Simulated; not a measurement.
# Cd2H2Se6S, r2SCAN: a self-consistent calculation at fixed positions

Program: an electronic-structure code (development build), plane waves with its own PAW datasets. The cell is a crystal's, with a point defect. It was generated, and needn't be a real material.

## Input

Lengths are in Å, energies in eV and positions fractional. Keys for the starting density, mixing and convergence are left out.

```yaml
crystal:
  lattice:
    - [3.205368, 5.507609, -0.108042]
    - [-3.246237, 5.531205, 0.026379]
    - [-3.372924, 1.802383, 6.821011]
  atoms:
    - { symbol: Cd, position: [0.315801, 0.375256, 0.982604] }
    - { symbol: Cd, position: [0.696531, 0.581012, 0.025218] }
    - { symbol: H, position: [0.016538, 0.937199, 0.154099] }
    - { symbol: H, position: [0.936084, 0.154747, 0.82355] }
    - { symbol: Se, position: [0.833831, 0.110792, 0.252475] }
    - { symbol: Se, position: [0.152414, 0.475146, 0.261934] }
    - { symbol: Se, position: [0.376789, 0.854929, 0.2647] }
    - { symbol: Se, position: [0.242735, 0.836586, 0.742452] }
    - { symbol: Se, position: [0.867458, 0.515545, 0.70467] }
    - { symbol: Se, position: [0.642976, 0.179759, 0.697828] }
    - { symbol: S, position: [0.300648, 0.568195, 0.481698] }
kpoints:
  mp_grid: { grid: [4, 4, 3], shift: [0.0, 0.5, 0.5] }
magnetization:
  spin_polarized: false
scf:
  occupations: { method: fermi_dirac }
  lower_state_search: "off"
hamiltonian:
  pseudopotentials: { kind: paw }
  xc: r2scan
basis:
  ecutwfc: 500
```

## Result

- Free energy: -50339.0444 eV per cell, -4576.2768 eV per atom (its zero depends on the PAW datasets)
- Energy extrapolated to zero smearing: -50338.9280 eV per cell
- Valence electrons: 144
- k-points at the start of the run: 24
- Spin: not polarised

Electrons near each atom are the smooth valence density's integral over a sphere (radii in Å: Cd 1.40, H 0.66, Se 1.40, S 1.32). The spheres may overlap, only waves up to 11 Å⁻¹ are summed, and the values aren't ionic charges.

| Atom | Electrons |
|---|---|
| Cd 1 | 18.68 |
| Cd 2 | 18.68 |
| H 3 | 0.60 |
| H 4 | 0.51 |
| Se 5 | 15.09 |
| Se 6 | 14.96 |
| Se 7 | 15.04 |
| Se 8 | 14.88 |
| Se 9 | 14.78 |
| Se 10 | 15.01 |
| S 11 | 5.45 |

Long-wave Fourier components of the smooth valence density, as its integral over the cell times exp(-iG·r), in electrons:

| h k l | d, Å | Re | Im |
|---|---|---|---|
| 0 0 1 | 6.763 | 19.7 | -2.63 |
| 0 1 1 | 5.426 | -18.6 | -8.07 |
| 1 1 0 | 5.346 | 8.35 | -0.54 |
| 1 0 0 | 5.294 | -5.96 | -5.37 |
| 1 0 -1 | 4.959 | 1.62 | 3.67 |
| 0 1 0 | 4.835 | -24.5 | -1.65 |
| 1 1 1 | 4.818 | -8.80 | -1.97 |
| 0 1 2 | 3.809 | -33.1 | -0.86 |
| 1 1 -1 | 3.762 | -9.94 | -6.04 |
| 1 0 1 | 3.665 | -19.1 | -3.18 |
| 0 0 2 | 3.381 | -35.2 | -11.0 |
| 1 0 -2 | 3.345 | -36.2 | 2.05 |
| 1 1 2 | 3.246 | -21.5 | 4.33 |
| 0 1 -1 | 3.239 | -19.6 | 1.54 |

This state isn't known to be the ground state.
